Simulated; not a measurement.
# Ta4O10, r2SCAN: a self-consistent calculation at fixed positions

Program: an electronic-structure code (development build), plane waves with its own PAW datasets. The cell matches entry 2102123 of the Crystallography Open Database, at 1.000 times its volume per atom.

## Input

Lengths are in Å, energies in eV and positions fractional. Keys for the starting density, mixing and convergence are left out.

```yaml
crystal:
  lattice:
    - [6.39265, 2.42685, 0.0]
    - [6.39265, -2.42685, 0.0]
    - [1.36195, 0.0, -5.35719]
  atoms:
    - { symbol: Ta, position: [0.3865, 0.8925, 0.7377] }
    - { symbol: Ta, position: [0.1075, 0.6135, 0.7623] }
    - { symbol: Ta, position: [0.6135, 0.1075, 0.2623] }
    - { symbol: Ta, position: [0.8925, 0.3865, 0.2377] }
    - { symbol: O, position: [0.102, 0.898, 0.75] }
    - { symbol: O, position: [0.898, 0.102, 0.25] }
    - { symbol: O, position: [0.44, 0.338, 0.01] }
    - { symbol: O, position: [0.662, 0.56, 0.49] }
    - { symbol: O, position: [0.56, 0.662, 0.99] }
    - { symbol: O, position: [0.338, 0.44, 0.51] }
    - { symbol: O, position: [0.73, 0.868, 0.645] }
    - { symbol: O, position: [0.132, 0.27, 0.855] }
    - { symbol: O, position: [0.27, 0.132, 0.355] }
    - { symbol: O, position: [0.868, 0.73, 0.145] }
kpoints:
  mp_grid: { grid: [4, 4, 4], shift: [0.0, 0.0, 0.5] }
magnetization:
  spin_polarized: false
scf:
  occupations: { method: fermi_dirac }
  lower_state_search: "off"
hamiltonian:
  pseudopotentials: { kind: paw }
  xc: r2scan
basis:
  ecutwfc: 500
```

## Result

- Free energy: -45478.1263 eV per cell, -3248.4376 eV per atom (its zero depends on the PAW datasets)
- Energy extrapolated to zero smearing: -45478.1263 eV per cell
- Valence electrons: 112
- k-points at the start of the run: 20
- Spin: not polarised

Electrons near each atom are the smooth valence density's integral over a sphere (radii in Å: Ta 1.40, O 0.95). The spheres may overlap, only waves up to 11 Å⁻¹ are summed, and the values aren't ionic charges.

| Atom | Electrons |
|---|---|
| Ta 1 | 12.43 |
| Ta 2 | 12.43 |
| Ta 3 | 12.43 |
| Ta 4 | 12.43 |
| O 5 | 5.86 |
| O 6 | 5.86 |
| O 7 | 5.99 |
| O 8 | 5.99 |
| O 9 | 5.99 |
| O 10 | 5.99 |
| O 11 | 5.85 |
| O 12 | 5.85 |
| O 13 | 5.85 |
| O 14 | 5.85 |

Long-wave Fourier components of the smooth valence density, as its integral over the cell times exp(-iG·r), in electrons:

| h k l | d, Å | Re | Im |
|---|---|---|---|
| 1 1 0 | 6.196 | -10.8 | 0.00 |
| 0 1 0 | 4.519 | -0.62 | 0.00 |
| 1 0 0 | 4.519 | -0.62 | 0.00 |
| 0 1 1 | 3.618 | -26.4 | 0.00 |
| 1 0 1 | 3.618 | 26.4 | 0.00 |
| 0 1 -1 | 3.311 | 19.7 | 0.00 |
| 1 0 -1 | 3.311 | -19.7 | 0.00 |
| 1 2 0 | 3.146 | 2.29 | 0.00 |
| 2 1 0 | 3.146 | 2.29 | 0.00 |
| 2 2 0 | 3.098 | -26.7 | 0.00 |
| 1 2 1 | 2.966 | 18.7 | 0.00 |
| 2 1 1 | 2.966 | -18.7 | 0.00 |
| 1 1 2 | 2.714 | 10.3 | 0.00 |
| 0 0 2 | 2.679 | -18.2 | 0.00 |

This state isn't known to be the ground state.
